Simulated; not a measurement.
# Rh4Pb2Bi2, PBE: a self-consistent calculation at fixed positions

Program: an electronic-structure code (development build), plane waves with its own PAW datasets. The cell is a known structure type with other elements put in, then strained and with its atoms displaced. It was generated, and needn't be a real material.

## Input

Lengths are in Å, energies in eV and positions fractional. Keys for the starting density, mixing and convergence are left out.

```yaml
crystal:
  lattice:
    - [3.565353, 4.378561, -0.134757]
    - [3.667308, -4.462821, 0.053524]
    - [-1.701857, 0.135404, -5.359449]
  atoms:
    - { symbol: Rh, position: [0.937545, 0.002485, 0.480676] }
    - { symbol: Rh, position: [0.553886, 0.546516, 0.521286] }
    - { symbol: Rh, position: [0.2107, 0.733458, 0.140812] }
    - { symbol: Rh, position: [0.640881, 0.25648, 0.1409] }
    - { symbol: Pb, position: [0.066947, 0.084508, 0.90263] }
    - { symbol: Pb, position: [0.672514, 0.601743, 0.940248] }
    - { symbol: Bi, position: [0.479268, 0.01056, 0.660129] }
    - { symbol: Bi, position: [0.062056, 0.508481, 0.596721] }
kpoints:
  mp_grid: { grid: [4, 4, 4], shift: [0.0, 0.0, 0.5] }
magnetization:
  spin_polarized: false
scf:
  occupations: { method: gaussian, width: 0.226 }
  lower_state_search: "off"
hamiltonian:
  pseudopotentials: { kind: paw }
  xc: pbe
basis:
  ecutwfc: 420
```

## Result

- Free energy: -74212.8557 eV per cell, -9276.6070 eV per atom (its zero depends on the PAW datasets)
- Energy extrapolated to zero smearing: -74212.7802 eV per cell
- Valence electrons: 126
- k-points at the start of the run: 32
- Spin: not polarised

Electrons near each atom are the smooth valence density's integral over a sphere (radii in Å: Rh 1.40, Pb 1.40, Bi 1.40). The spheres may overlap, only waves up to 11 Å⁻¹ are summed, and the values aren't ionic charges.

| Atom | Electrons |
|---|---|
| Rh 1 | 16.37 |
| Rh 2 | 16.49 |
| Rh 3 | 15.99 |
| Rh 4 | 16.24 |
| Pb 5 | 12.30 |
| Pb 6 | 12.39 |
| Bi 7 | 12.91 |
| Bi 8 | 12.86 |

Long-wave Fourier components of the smooth valence density, as its integral over the cell times exp(-iG·r), in electrons:

| h k l | d, Å | Re | Im |
|---|---|---|---|
| 0 1 0 | 5.471 | -0.84 | 4.78 |
| 1 0 0 | 5.422 | -1.76 | 6.82 |
| 0 0 1 | 5.375 | -7.07 | 4.97 |
| 0 1 -1 | 4.448 | 0.42 | -5.50 |
| 1 -1 0 | 4.417 | 0.98 | -8.02 |
| 1 0 -1 | 4.273 | -2.90 | -3.36 |
| 1 -1 1 | 3.487 | -16.4 | -2.81 |
| 1 0 1 | 3.482 | -1.84 | -1.40 |
| 1 1 0 | 3.459 | 28.0 | -3.55 |
| 0 1 1 | 3.420 | 0.82 | 0.38 |
| 1 1 -1 | 3.393 | -8.50 | 19.1 |
| 1 -1 -1 | 3.342 | -3.91 | -25.6 |
| 0 2 -1 | 2.739 | -42.2 | -32.3 |
| 0 2 0 | 2.736 | 17.9 | -21.1 |

This state isn't known to be the ground state.
